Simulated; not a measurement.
# K2Li2Se2, r2SCAN: a self-consistent calculation at fixed positions

Program: an electronic-structure code (development build), plane waves with its own PAW datasets. The cell is a known structure type with other elements put in, at an estimated volume. It was generated, and needn't be a real material.

## Input

Lengths are in Å, energies in eV and positions fractional. Keys for the starting density, mixing and convergence are left out.

```yaml
crystal:
  lattice:
    - [2.686907, 4.653856, 0.0]
    - [-2.686907, 4.653856, 0.0]
    - [0.0, 0.0, 8.825497]
  atoms:
    - { symbol: K, position: [0.0, 0.0, 0.0] }
    - { symbol: K, position: [0.0, 0.0, 0.5] }
    - { symbol: Li, position: [0.6667, 0.6666, 0.25] }
    - { symbol: Li, position: [0.3334, 0.3333, 0.75] }
    - { symbol: Se, position: [0.3333, 0.3334, 0.25] }
    - { symbol: Se, position: [0.6666, 0.6667, 0.75] }
kpoints:
  mp_grid: { grid: [4, 4, 2], shift: [0.0, 0.0, 0.5] }
magnetization:
  spin_polarized: false
scf:
  occupations: { method: fermi_dirac, width: 0.1251 }
  lower_state_search: "off"
hamiltonian:
  pseudopotentials: { kind: paw }
  xc: r2scan
basis:
  ecutwfc: 500
```

## Result

- Free energy: -14457.6869 eV per cell, -2409.6145 eV per atom (its zero depends on the PAW datasets)
- Energy extrapolated to zero smearing: -14457.6868 eV per cell
- Valence electrons: 56
- k-points at the start of the run: 7
- Spin: not polarised

Electrons near each atom are the smooth valence density's integral over a sphere (radii in Å: K 1.40, Li 1.40, Se 1.40). The spheres may overlap, only waves up to 11 Å⁻¹ are summed, and the values aren't ionic charges.

| Atom | Electrons |
|---|---|
| K 1 | 7.81 |
| K 2 | 7.81 |
| Li 3 | 2.21 |
| Li 4 | 2.21 |
| Se 5 | 14.88 |
| Se 6 | 14.88 |

Long-wave Fourier components of the smooth valence density, as the integral over the cell of the density times exp(-iG·r), in electrons:

| h k l | d, Å | Re | Im |
|---|---|---|---|
| 0 1 0 | 4.654 | -2.46 | 0.00 |
| 1 0 0 | 4.654 | -2.46 | 0.00 |
| 1 1 0 | 4.654 | -2.46 | 0.00 |
| 0 0 2 | 4.413 | -17.9 | 0.00 |
| 0 1 1 | 4.117 | -19.1 | 0.01 |
| 0 1 -1 | 4.117 | 19.1 | -0.01 |
| 1 0 1 | 4.117 | -19.1 | -0.01 |
| 1 0 -1 | 4.117 | 19.1 | 0.01 |
| 1 1 1 | 4.117 | 19.1 | 0.00 |
| 1 1 -1 | 4.117 | -19.1 | 0.00 |
| 0 1 2 | 3.202 | 23.8 | 0.00 |
| 0 1 -2 | 3.202 | 23.8 | 0.00 |
| 1 0 2 | 3.202 | 23.8 | 0.00 |
| 1 0 -2 | 3.202 | 23.8 | 0.00 |

This state isn't known to be the ground state.
